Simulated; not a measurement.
# K4Zn4Sb4, revPBE: a self-consistent calculation at fixed positions

Program: an electronic-structure code (development build), plane waves with its own PAW datasets. The cell is disordered. It was generated, and needn't be a real material.

## Input

Lengths are in Å, energies in eV and positions fractional. Keys for the starting density, mixing and convergence are left out.

```yaml
crystal:
  lattice:
    - [8.717, 0.997943, -1.368254]
    - [0.392917, 5.565953, -1.592035]
    - [0.411172, 0.093445, 7.97664]
  atoms:
    - { symbol: K, position: [0.129766, 0.49992, 0.143586] }
    - { symbol: K, position: [0.816195, 0.893712, 0.50002] }
    - { symbol: K, position: [0.398461, 0.894849, 0.101587] }
    - { symbol: K, position: [0.609634, 0.529655, 0.696782] }
    - { symbol: Zn, position: [0.33415, 0.25761, 0.766601] }
    - { symbol: Zn, position: [0.491688, 0.419972, 0.288086] }
    - { symbol: Zn, position: [0.995456, 0.565911, 0.761092] }
    - { symbol: Zn, position: [0.077395, 0.076997, 0.793687] }
    - { symbol: Sb, position: [0.649713, 0.090326, 0.910801] }
    - { symbol: Sb, position: [0.748053, 0.537895, 0.107958] }
    - { symbol: Sb, position: [0.935353, 0.077668, 0.177987] }
    - { symbol: Sb, position: [0.234266, 0.617331, 0.56825] }
kpoints:
  mp_grid: { grid: [2, 4, 3], shift: [0.0, 0.0, 0.5] }
magnetization:
  spin_polarized: false
scf:
  occupations: { method: fermi_dirac }
  lower_state_search: "off"
hamiltonian:
  pseudopotentials: { kind: paw }
  xc: revpbe
basis:
  ecutwfc: 420
```

## Result

- Free energy: -45416.9850 eV per cell, -3784.7487 eV per atom (its zero depends on the PAW datasets)
- Energy extrapolated to zero smearing: -45416.9165 eV per cell
- Valence electrons: 144
- k-points at the start of the run: 14
- Spin: not polarised

Electrons near each atom are the smooth valence density's integral over a sphere (radii in Å: K 1.40, Zn 1.40, Sb 1.40). The spheres may overlap, only waves up to 11 Å⁻¹ are summed, and the values aren't ionic charges.

| Atom | Electrons |
|---|---|
| K 1 | 7.91 |
| K 2 | 7.88 |
| K 3 | 7.87 |
| K 4 | 7.89 |
| Zn 5 | 10.99 |
| Zn 6 | 10.96 |
| Zn 7 | 10.96 |
| Zn 8 | 10.96 |
| Sb 9 | 13.05 |
| Sb 10 | 13.06 |
| Sb 11 | 13.01 |
| Sb 12 | 13.03 |

Long-wave Fourier components of the smooth valence density, as the integral over the cell of the density times exp(-iG·r), in electrons:

| h k l | d, Å | Re | Im |
|---|---|---|---|
| 1 0 0 | 8.659 | 6.25 | 3.21 |
| 0 0 1 | 7.705 | 18.9 | 10.9 |
| 1 0 -1 | 5.901 | -14.4 | 10.3 |
| 1 0 1 | 5.622 | 14.3 | 20.3 |
| 0 1 0 | 5.493 | -12.9 | -7.43 |
| 1 1 0 | 5.119 | 8.27 | 15.4 |
| 0 1 -1 | 5.100 | 9.31 | -18.5 |
| 1 1 -1 | 4.879 | -0.77 | 0.40 |
| 2 0 0 | 4.330 | 0.80 | -4.88 |
| 1 -1 0 | 4.272 | 10.2 | 1.25 |
| 0 1 1 | 4.032 | 15.9 | -11.1 |
| 1 -1 1 | 4.030 | -3.33 | -10.5 |
| 2 0 -1 | 3.856 | -11.0 | -1.70 |
| 0 0 2 | 3.853 | -26.3 | -19.9 |

This state isn't known to be the ground state.
